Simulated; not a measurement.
# BeK4As2, a composed functional: a self-consistent calculation at fixed positions

Program: an electronic-structure code (development build), plane waves with its own PAW datasets. The cell is strained, with displaced atoms. It was generated, and needn't be a real material.

## Input

Lengths are in Å, energies in eV and positions fractional. Keys for the starting density, mixing and convergence are left out.

```yaml
crystal:
  lattice:
    - [2.863652, 4.732022, 0.219679]
    - [-2.850054, 4.724172, 0.111492]
    - [0.159251, -2.862601, 7.906308]
  atoms:
    - { symbol: Be, position: [0.988859, 0.987336, 0.995205] }
    - { symbol: K, position: [0.331998, 0.394493, 0.132464] }
    - { symbol: K, position: [0.628195, 0.633919, 0.88021] }
    - { symbol: As, position: [0.108867, 0.079143, 0.211441] }
    - { symbol: As, position: [0.898729, 0.933008, 0.780292] }
    - { symbol: K, position: [0.203108, 0.214204, 0.620209] }
    - { symbol: K, position: [0.778902, 0.80937, 0.355344] }
kpoints:
  mp_grid: { grid: [2, 2, 1], shift: [0, 0, 0] }
magnetization:
  spin_polarized: false
scf:
  occupations: { method: gaussian, width: 0.1104 }
hamiltonian:
  pseudopotentials: { kind: paw }
  xc: { exchange: pbesol, correlation: pbesol, exx: { coeff: 0.322 } }
basis:
  ecutwfc: 420
```

## Result

The hybrid ran on the mesh above. Its free energy and density were then corrected to a 4×4×3 mesh, by adding the change that a PBEsol run showed between the two meshes.

- Free energy: -15855.3550 eV per cell, -2265.0507 eV per atom (its zero depends on the PAW datasets)
- Valence electrons: 68
- k-points at the start of the run: 4
- Spin: not polarised

Electrons near each atom are the smooth valence density's integral over a sphere (radii in Å: Be 1.31, K 1.40, As 1.40). The spheres may overlap, only waves up to 11 Å⁻¹ are summed, and the values aren't ionic charges.

| Atom | Electrons |
|---|---|
| Be 1 | 3.57 |
| K 2 | 7.89 |
| K 3 | 7.86 |
| As 4 | 14.37 |
| As 5 | 14.38 |
| K 6 | 7.84 |
| K 7 | 7.84 |

Long-wave Fourier components of the smooth valence density, as its integral over the cell times exp(-iG·r), in electrons:

| h k l | d, Å | Re | Im |
|---|---|---|---|
| 0 0 1 | 7.997 | 8.34 | -1.06 |
| 1 0 0 | 4.856 | 16.9 | -1.25 |
| 0 1 0 | 4.789 | 18.6 | -0.18 |
| 1 1 -1 | 4.569 | 18.1 | -3.04 |
| 0 1 -1 | 4.519 | 4.71 | 0.87 |
| 1 1 0 | 4.502 | -0.72 | -0.40 |
| 1 0 -1 | 4.419 | 10.8 | -0.35 |
| 0 0 2 | 3.999 | -22.2 | -1.23 |
| 1 0 1 | 3.926 | -14.7 | -0.06 |
| 0 1 1 | 3.793 | -10.6 | 1.71 |
| 1 1 -2 | 3.587 | -4.33 | -2.39 |
| 1 1 1 | 3.491 | 1.38 | 1.36 |
| 0 1 -2 | 3.417 | 4.91 | -1.17 |
| 1 0 -2 | 3.309 | 9.87 | 1.54 |

This state isn't known to be the ground state.
